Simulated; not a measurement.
# Sb8Se8I8, r2SCAN: a self-consistent calculation at fixed positions

Program: an electronic-structure code (development build), plane waves with its own PAW datasets. The cell is strained, with displaced atoms. It was generated, and needn't be a real material.

## Input

Lengths are in Å, energies in eV and positions fractional. Keys for the starting density, mixing and convergence are left out.

```yaml
crystal:
  lattice:
    - [8.53033, 4.112098, -0.129871]
    - [0.106347, 8.000062, -0.175697]
    - [-0.050303, -0.221632, 10.590044]
  atoms:
    - { symbol: Sb, position: [0.107164, 0.062701, 0.130193] }
    - { symbol: Sb, position: [0.109358, 0.553357, 0.117408] }
    - { symbol: Sb, position: [0.368067, 0.186129, 0.624715] }
    - { symbol: Sb, position: [0.38328, 0.678679, 0.6258] }
    - { symbol: Sb, position: [0.634507, 0.294548, 0.370146] }
    - { symbol: Sb, position: [0.609832, 0.827835, 0.380761] }
    - { symbol: Sb, position: [0.888356, 0.430873, 0.870793] }
    - { symbol: Sb, position: [0.890437, 0.935625, 0.881217] }
    - { symbol: Se, position: [0.839171, 0.198521, 0.048276] }
    - { symbol: Se, position: [0.834222, 0.708199, 0.032408] }
    - { symbol: Se, position: [0.661305, 0.050723, 0.554001] }
    - { symbol: Se, position: [0.662835, 0.535295, 0.54747] }
    - { symbol: Se, position: [0.33998, 0.445645, 0.444151] }
    - { symbol: Se, position: [0.319946, 0.963481, 0.448944] }
    - { symbol: Se, position: [0.165006, 0.293405, 0.955154] }
    - { symbol: Se, position: [0.172654, 0.796254, 0.94749] }
    - { symbol: I, position: [0.509051, 0.363896, 0.825709] }
    - { symbol: I, position: [0.5318, 0.859505, 0.822496] }
    - { symbol: I, position: [0.989567, 0.3634, 0.320102] }
    - { symbol: I, position: [0.990509, 0.878285, 0.320841] }
    - { symbol: I, position: [0.008393, 0.114442, 0.667697] }
    - { symbol: I, position: [0.012322, 0.605943, 0.658946] }
    - { symbol: I, position: [0.482251, 0.1418, 0.176978] }
    - { symbol: I, position: [0.505738, 0.630669, 0.179209] }
kpoints:
  mp_grid: { grid: [2, 3, 2], shift: [0.5, 0.0, 0.5] }
magnetization:
  spin_polarized: false
scf:
  occupations: { method: fermi_dirac, width: 0.0188 }
  lower_state_search: "off"
hamiltonian:
  pseudopotentials: { kind: paw }
  xc: r2scan
basis:
  ecutwfc: 500
```

## Result

- Free energy: -156048.5025 eV per cell, -6502.0209 eV per atom (its zero depends on the PAW datasets)
- Energy extrapolated to zero smearing: -156048.5025 eV per cell
- Valence electrons: 384
- k-points at the start of the run: 6
- Spin: not polarised

Electrons near each atom are the smooth valence density's integral over a sphere (radii in Å: Sb 1.40, Se 1.40, I 1.40). The spheres may overlap, only waves up to 11 Å⁻¹ are summed, and the values aren't ionic charges.

| Atom | Electrons |
|---|---|
| Sb 1 | 13.05 |
| Sb 2 | 13.02 |
| Sb 3 | 12.92 |
| Sb 4 | 12.92 |
| Sb 5 | 12.94 |
| Sb 6 | 12.94 |
| Sb 7 | 12.98 |
| Sb 8 | 13.04 |
| Se 9 | 15.18 |
| Se 10 | 15.16 |
| Se 11 | 15.06 |
| Se 12 | 15.08 |
| Se 13 | 15.01 |
| Se 14 | 15.05 |
| Se 15 | 15.16 |
| Se 16 | 15.08 |
| I 17 | 15.09 |
| I 18 | 15.09 |
| I 19 | 15.11 |
| I 20 | 15.10 |
| I 21 | 15.10 |
| I 22 | 15.07 |
| I 23 | 15.09 |
| I 24 | 15.11 |

Long-wave Fourier components of the smooth valence density, as the integral over the cell of the density times exp(-iG·r), in electrons:

| h k l | d, Å | Re | Im |
|---|---|---|---|
| 0 0 1 | 10.582 | -0.93 | -0.54 |
| 1 0 0 | 8.475 | 3.52 | 1.52 |
| 1 1 0 | 7.303 | 0.09 | -1.50 |
| 0 1 0 | 7.157 | 2.44 | -7.13 |
| 1 0 -1 | 6.644 | 56.9 | 2.95 |
| 1 0 1 | 6.587 | 55.0 | 1.29 |
| 1 1 -1 | 6.135 | 0.16 | 3.46 |
| 0 1 -1 | 6.026 | 3.12 | 5.75 |
| 1 1 1 | 5.894 | -2.89 | -1.25 |
| 0 1 1 | 5.836 | -5.36 | -0.08 |
| 0 0 2 | 5.291 | 26.3 | 0.56 |
| 2 1 0 | 4.672 | 2.09 | -0.47 |
| 1 -1 0 | 4.558 | 4.13 | 2.02 |
| 1 0 -2 | 4.506 | 19.3 | 1.58 |

This state isn't known to be the ground state.
